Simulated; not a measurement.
# Mg2Na2Sb2, LDA: a self-consistent calculation at fixed positions

Program: an electronic-structure code (development build), plane waves with its own PAW datasets. The cell is strained, with displaced atoms. It was generated, and needn't be a real material.

## Input

Lengths are in Å, energies in eV and positions fractional. Keys for the starting density, mixing and convergence are left out.

```yaml
crystal:
  lattice:
    - [4.576283, -1.1e-05, 0.008337]
    - [-1.1e-05, 4.589707, 0.002994]
    - [0.013689, 0.004916, 7.537457]
  atoms:
    - { symbol: Mg, position: [0.038193, 0.964451, 0.987195] }
    - { symbol: Mg, position: [0.543391, 0.459442, 0.97879] }
    - { symbol: Na, position: [0.50855, 0.986841, 0.649766] }
    - { symbol: Na, position: [0.004465, 0.525461, 0.363616] }
    - { symbol: Sb, position: [0.50056, 0.02496, 0.241617] }
    - { symbol: Sb, position: [0.969627, 0.450893, 0.807627] }
kpoints:
  mp_grid: { grid: [4, 4, 3], shift: [0.5, 0.5, 0.5] }
magnetization:
  spin_polarized: false
scf:
  occupations: { method: gaussian, width: 0.2667 }
  lower_state_search: "off"
hamiltonian:
  pseudopotentials: { kind: paw }
  xc: lda
basis:
  ecutwfc: 420
```

## Result

- Free energy: -19410.1492 eV per cell, -3235.0249 eV per atom (its zero depends on the PAW datasets)
- Energy extrapolated to zero smearing: -19410.1487 eV per cell
- Valence electrons: 68
- k-points at the start of the run: 24
- Spin: not polarised

Electrons near each atom are the smooth valence density's integral over a sphere (radii in Å: Mg 1.40, Na 1.40, Sb 1.40). The spheres may overlap, only waves up to 11 Å⁻¹ are summed, and the values aren't ionic charges.

| Atom | Electrons |
|---|---|
| Mg 1 | 9.05 |
| Mg 2 | 9.20 |
| Na 3 | 8.24 |
| Na 4 | 8.21 |
| Sb 5 | 13.20 |
| Sb 6 | 13.44 |

Long-wave Fourier components of the smooth valence density, as the integral over the cell of the density times exp(-iG·r), in electrons:

| h k l | d, Å | Re | Im |
|---|---|---|---|
| 0 0 1 | 7.537 | 13.5 | 1.44 |
| 0 1 0 | 4.590 | 0.51 | -3.87 |
| 1 0 0 | 4.576 | -0.10 | 2.76 |
| 0 1 1 | 3.922 | -0.63 | -12.1 |
| 1 0 1 | 3.918 | 0.31 | 9.94 |
| 0 1 -1 | 3.918 | -4.48 | 6.87 |
| 1 0 -1 | 3.905 | 5.34 | -8.12 |
| 0 0 2 | 3.769 | -6.56 | 9.44 |
| 1 -1 0 | 3.241 | -19.5 | -7.28 |
| 1 1 0 | 3.241 | -16.6 | -2.24 |
| 1 1 1 | 2.981 | 25.5 | 0.11 |
| 1 -1 1 | 2.979 | 13.9 | -4.91 |
| 1 -1 -1 | 2.975 | 19.8 | -7.80 |
| 1 1 -1 | 2.973 | 12.4 | -4.87 |

This state isn't known to be the ground state.
